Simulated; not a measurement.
# Pb2Cl6, r2SCAN: a self-consistent calculation at fixed positions

Program: an electronic-structure code (development build), plane waves with its own PAW datasets. The cell is a known structure type with other elements put in, at an estimated volume. It was generated, and needn't be a real material.

## Input

Lengths are in Å, energies in eV and positions fractional. Keys for the starting density, mixing and convergence are left out.

```yaml
crystal:
  lattice:
    - [3.303329, 5.710516, 0.0]
    - [3.303329, -5.710516, 0.0]
    - [2.164171, 0.0, -6.107704]
  atoms:
    - { symbol: Pb, position: [0.16643, 0.83357, 0.5] }
    - { symbol: Pb, position: [0.83357, 0.16643, 0.5] }
    - { symbol: Cl, position: [0.57835, 0.93139, 0.2605] }
    - { symbol: Cl, position: [0.06861, 0.42165, 0.7395] }
    - { symbol: Cl, position: [0.42165, 0.06861, 0.7395] }
    - { symbol: Cl, position: [0.93139, 0.57835, 0.2605] }
    - { symbol: Cl, position: [0.77688, 0.77688, 0.74341] }
    - { symbol: Cl, position: [0.22312, 0.22312, 0.25659] }
kpoints:
  mp_grid: { grid: [4, 4, 3], shift: [0.5, 0.5, 0.5] }
magnetization:
  spin_polarized: false
scf:
  occupations: { method: fermi_dirac }
  lower_state_search: "off"
hamiltonian:
  pseudopotentials: { kind: paw }
  xc: r2scan
basis:
  ecutwfc: 500
```

## Result

- Free energy: -30349.6546 eV per cell, -3793.7068 eV per atom (its zero depends on the PAW datasets)
- Energy extrapolated to zero smearing: -30349.5356 eV per cell
- Valence electrons: 70
- k-points at the start of the run: 16
- Spin: not polarised

Electrons near each atom are the smooth valence density's integral over a sphere (radii in Å: Pb 1.40, Cl 1.28). The spheres may overlap, only waves up to 11 Å⁻¹ are summed, and the values aren't ionic charges.

| Atom | Electrons |
|---|---|
| Pb 1 | 11.99 |
| Pb 2 | 11.99 |
| Cl 3 | 6.22 |
| Cl 4 | 6.22 |
| Cl 5 | 6.22 |
| Cl 6 | 6.22 |
| Cl 7 | 6.22 |
| Cl 8 | 6.22 |

Long-wave Fourier components of the smooth valence density, as its integral over the cell times exp(-iG·r), in electrons:

| h k l | d, Å | Re | Im |
|---|---|---|---|
| 0 0 1 | 6.108 | -25.1 | 0.00 |
| 1 -1 0 | 5.710 | -13.5 | 0.00 |
| 1 0 0 | 5.467 | 13.2 | 0.00 |
| 0 1 0 | 5.467 | 13.2 | 0.00 |
| 1 0 1 | 4.840 | -11.6 | 0.00 |
| 0 1 1 | 4.840 | -11.6 | 0.00 |
| 1 -1 1 | 4.171 | 9.91 | 0.00 |
| 1 -1 -1 | 4.171 | 9.91 | 0.00 |
| 0 1 -1 | 3.585 | -7.93 | 0.00 |
| 1 0 -1 | 3.585 | -7.93 | 0.00 |
| 2 -1 0 | 3.248 | -15.1 | 0.00 |
| 1 -2 0 | 3.248 | -15.1 | 0.00 |
| 1 1 1 | 3.247 | -16.3 | 0.00 |
| 1 1 0 | 3.114 | -6.13 | 0.00 |

This state isn't known to be the ground state.
